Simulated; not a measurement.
# Ge2Nd2Ir2, a composed functional: a self-consistent calculation at fixed positions

Program: an electronic-structure code (development build), plane waves with its own PAW datasets. The cell is a known structure type with other elements put in, then strained and with its atoms displaced. It was generated, and needn't be a real material.

## Input

Lengths are in Å, energies in eV and positions fractional. Keys for the starting density, mixing and convergence are left out.

```yaml
crystal:
  lattice:
    - [4.284983, 0.162084, 0.035632]
    - [0.162084, 4.144999, -0.064438]
    - [0.058396, -0.105606, 6.568998]
  atoms:
    - { symbol: Ge, position: [0.017901, 0.543448, 0.819163] }
    - { symbol: Ge, position: [0.530604, 0.002262, 0.203506] }
    - { symbol: Nd, position: [0.031164, 0.500512, 0.312131] }
    - { symbol: Nd, position: [0.504401, 0.01128, 0.693726] }
    - { symbol: Ir, position: [0.992818, 0.989889, 0.011949] }
    - { symbol: Ir, position: [0.50978, 0.520263, 0.998635] }
kpoints:
  mp_grid: { grid: [4, 4, 3], shift: [0.0, 0.0, 0.0] }
magnetization:
  spin_polarized: false
scf:
  occupations: { method: fermi_dirac }
  lower_state_search: "off"
hamiltonian:
  pseudopotentials: { kind: paw }
  xc: { exchange: b88, correlation: lda }
basis:
  ecutwfc: 420
```

## Result

- Free energy: -47661.5848 eV per cell, -7943.5975 eV per atom (its zero depends on the PAW datasets)
- Energy extrapolated to zero smearing: -47661.1281 eV per cell
- Valence electrons: 90
- k-points at the start of the run: 26
- Spin: not polarised

Electrons near each atom are the smooth valence density's integral over a sphere (radii in Å: Ge 1.40, Nd 1.40, Ir 1.40). The spheres may overlap, only waves up to 11 Å⁻¹ are summed, and the values aren't ionic charges.

| Atom | Electrons |
|---|---|
| Ge 1 | 13.78 |
| Ge 2 | 13.62 |
| Nd 3 | 11.77 |
| Nd 4 | 11.75 |
| Ir 5 | 16.52 |
| Ir 6 | 16.42 |

Long-wave Fourier components of the smooth valence density, as its integral over the cell times exp(-iG·r), in electrons:

| h k l | d, Å | Re | Im |
|---|---|---|---|
| 0 0 1 | 6.566 | 30.8 | -1.50 |
| 1 0 0 | 4.275 | -0.03 | 0.70 |
| 0 1 0 | 4.134 | 0.48 | 4.70 |
| 1 0 1 | 3.614 | 2.62 | 5.63 |
| 1 0 -1 | 3.552 | -0.20 | -2.04 |
| 0 1 -1 | 3.551 | 1.22 | 9.17 |
| 0 1 1 | 3.448 | -3.05 | -2.24 |
| 0 0 2 | 3.283 | -4.68 | 1.17 |
| 1 1 0 | 3.094 | -12.0 | 7.02 |
| 1 -1 0 | 2.863 | -11.7 | 1.53 |
| 1 1 -1 | 2.810 | 17.3 | 0.54 |
| 1 1 1 | 2.787 | 15.7 | 0.79 |
| 1 -1 1 | 2.659 | 19.4 | -0.37 |
| 1 0 2 | 2.628 | 4.42 | 18.2 |

This state isn't known to be the ground state.
